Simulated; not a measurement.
# K3Pd3Sr2, PBE +U: a self-consistent calculation at fixed positions

Program: an electronic-structure code (development build), plane waves with its own PAW datasets. The cell is a known structure type with other elements put in, at an estimated volume. It was generated, and needn't be a real material.

## Input

Lengths are in Å, energies in eV and positions fractional. Keys for the starting density, mixing and convergence are left out.

```yaml
crystal:
  lattice:
    - [6.09805435, 0.0, 0.0]
    - [-3.04902767, 5.28107483, 0.0]
    - [-3.04902767, 1.76035795, 7.05765679]
  atoms:
    - { symbol: K, position: [0.5, 0.5, 0.5] }
    - { symbol: Pd, position: [0.5, 0.0, 0.0], spin: 1, spin_axis: [1.0, 0.0, 0.0] }
    - { symbol: Pd, position: [0.0, 0.5, 0.0], spin: 1, spin_axis: [-0.5, 0.86602, 0.0] }
    - { symbol: Pd, position: [0.5, 0.5, 0.0], spin: 1, spin_axis: [-0.49999, -0.86603, 0.0] }
    - { symbol: Sr, position: [0.2423, 0.7577, 0.7269] }
    - { symbol: Sr, position: [0.7577, 0.2423, 0.2731] }
    - { symbol: K, position: [0.0807, 0.9193, 0.2421] }
    - { symbol: K, position: [0.9193, 0.0807, 0.7579] }
kpoints:
  mp_grid: { grid: [4, 4, 3], shift: [0.5, 0.5, 0.0] }
magnetization:
  noncollinear: true
  spin_orbit: false
scf:
  occupations: { method: fermi_dirac }
hamiltonian:
  pseudopotentials: { kind: paw }
  xc: pbe
  hubbard:
    projectors: all-electron-ortho-atomic
    sites: [{ species: Pd, l: d, u_eff: 1.92 }]
basis:
  ecutwfc: 420
```

## Result

- Free energy: -32617.7900 eV per cell, -4077.2237 eV per atom (its zero depends on the PAW datasets)
- Energy extrapolated to zero smearing: -32617.7124 eV per cell
- Valence electrons: 101
- k-points at the start of the run: 24
- Spin: spinor wavefunctions, with every site's spin moment under 0.01 μB

Electrons near each atom are the smooth valence density's integral over a sphere (radii in Å: K 1.40, Pd 1.40, Sr 1.40). The spheres may overlap, only waves up to 11 Å⁻¹ are summed, and the values aren't ionic charges.

| Atom | Electrons |
|---|---|
| K 1 | 7.87 |
| Pd 2 | 17.29 |
| Pd 3 | 17.29 |
| Pd 4 | 17.29 |
| Sr 5 | 8.33 |
| Sr 6 | 8.33 |
| K 7 | 7.90 |
| K 8 | 7.90 |

Eigenvalues of the Hubbard occupation matrices (spin and orbital together):

- Pd 2 4d: 0.96 0.96 0.97 0.97 0.97 0.97 0.99 0.99 0.99 0.99
- Pd 3 4d: 0.96 0.96 0.97 0.97 0.97 0.97 0.99 0.99 0.99 0.99
- Pd 4 4d: 0.96 0.96 0.97 0.97 0.97 0.97 0.99 0.99 0.99 0.99

Long-wave Fourier components of the smooth valence density, as its integral over the cell times exp(-iG·r), in electrons:

| h k l | d, Å | Re | Im |
|---|---|---|---|
| 0 0 1 | 7.058 | 40.6 | 0.00 |
| 0 1 0 | 5.124 | -9.59 | 0.00 |
| 1 -1 -1 | 5.124 | -9.60 | 0.00 |
| 1 0 0 | 5.124 | -9.59 | 0.00 |
| 0 1 1 | 4.726 | -14.8 | 0.00 |
| 1 -1 0 | 4.726 | -14.8 | 0.00 |
| 1 0 -1 | 4.726 | -14.8 | 0.00 |
| 0 1 -1 | 3.739 | -1.58 | 0.00 |
| 1 -1 -2 | 3.739 | -1.60 | 0.00 |
| 1 0 1 | 3.739 | -1.58 | 0.00 |
| 0 0 2 | 3.529 | 23.1 | 0.00 |
| 0 1 2 | 3.304 | -24.4 | 0.00 |
| 1 0 -2 | 3.304 | -24.4 | 0.00 |
| 1 -1 1 | 3.304 | -24.4 | 0.00 |

This state isn't known to be the ground state.
